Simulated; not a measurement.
# Sn2Li2Pd4, a composed functional: a self-consistent calculation at fixed positions

Program: an electronic-structure code (development build), plane waves with its own PAW datasets. The cell is a slab in vacuum. It was generated, and needn't be a real material.

## Input

Lengths are in Å, energies in eV and positions fractional. Keys for the starting density, mixing and convergence are left out.

```yaml
crystal:
  lattice:
    - [4.499473, 0.0, 0.0]
    - [-2.475392, -3.706499, 0.0]
    - [0.0, 0.0, 23.80316539]
  atoms:
    - { symbol: Sn, position: [0.296561, 0.683481, 0.4717584] }
    - { symbol: Sn, position: [0.646016, 0.388745, 0.64290464] }
    - { symbol: Li, position: [0.592997, 0.283365, 0.40938722] }
    - { symbol: Li, position: [0.118423, 0.094644, 0.54523241] }
    - { symbol: Pd, position: [0.305585, 0.666676, 0.35709536] }
    - { symbol: Pd, position: [0.68242, 0.373411, 0.50692221] }
    - { symbol: Pd, position: [0.046431, 0.054106, 0.43081701] }
    - { symbol: Pd, position: [0.362507, 0.704062, 0.58592157] }
kpoints:
  mp_grid: { grid: [5, 5, 1], shift: [0.5, 0.5, 0.0] }
magnetization:
  spin_polarized: false
scf:
  occupations: { method: fermi_dirac, width: 0.012 }
  lower_state_search: "off"
hamiltonian:
  pseudopotentials: { kind: paw }
  xc: { exchange: { slater: 0.63, b88: 0.37 }, correlation: lyp }
efield:
  axis: 3
  dipole_correction: true
basis:
  ecutwfc: 420
```

## Result

- Free energy: -39656.3541 eV per cell, -4957.0443 eV per atom (its zero depends on the PAW datasets)
- Energy extrapolated to zero smearing: -39656.3541 eV per cell
- Valence electrons: 106
- k-points at the start of the run: 13
- Spin: not polarised

Electrons near each atom are the smooth valence density's integral over a sphere (radii in Å: Sn 1.40, Li 1.40, Pd 1.40). The spheres may overlap, only waves up to 11 Å⁻¹ are summed, and the values aren't ionic charges.

| Atom | Electrons |
|---|---|
| Sn 1 | 12.58 |
| Sn 2 | 12.07 |
| Li 3 | 3.46 |
| Li 4 | 3.11 |
| Pd 5 | 17.04 |
| Pd 6 | 17.43 |
| Pd 7 | 17.35 |
| Pd 8 | 17.22 |

Long-wave Fourier components of the smooth valence density, as its integral over the cell times exp(-iG·r), in electrons:

| h k l | d, Å | Re | Im |
|---|---|---|---|
| 0 0 1 | 23.803 | -88.1 | -3.92 |
| 0 0 2 | 11.902 | 46.2 | 6.11 |
| 0 0 3 | 7.934 | -6.05 | -6.14 |
| 0 0 4 | 5.951 | -12.5 | 5.31 |
| 0 0 5 | 4.761 | 8.23 | -5.56 |
| 0 0 6 | 3.967 | 4.94 | 7.63 |
| 1 -1 0 | 3.949 | -14.3 | 4.28 |
| 1 -1 1 | 3.896 | 21.6 | -3.53 |
| 1 -1 -1 | 3.896 | -0.16 | -1.48 |
| 1 -1 2 | 3.748 | -14.5 | 2.70 |
| 1 -1 -2 | 3.748 | 8.47 | -7.01 |
| 1 0 0 | 3.742 | -14.8 | -16.4 |
| 0 1 0 | 3.707 | -17.1 | 9.75 |
| 1 0 1 | 3.696 | -2.69 | 3.40 |

This state isn't known to be the ground state.
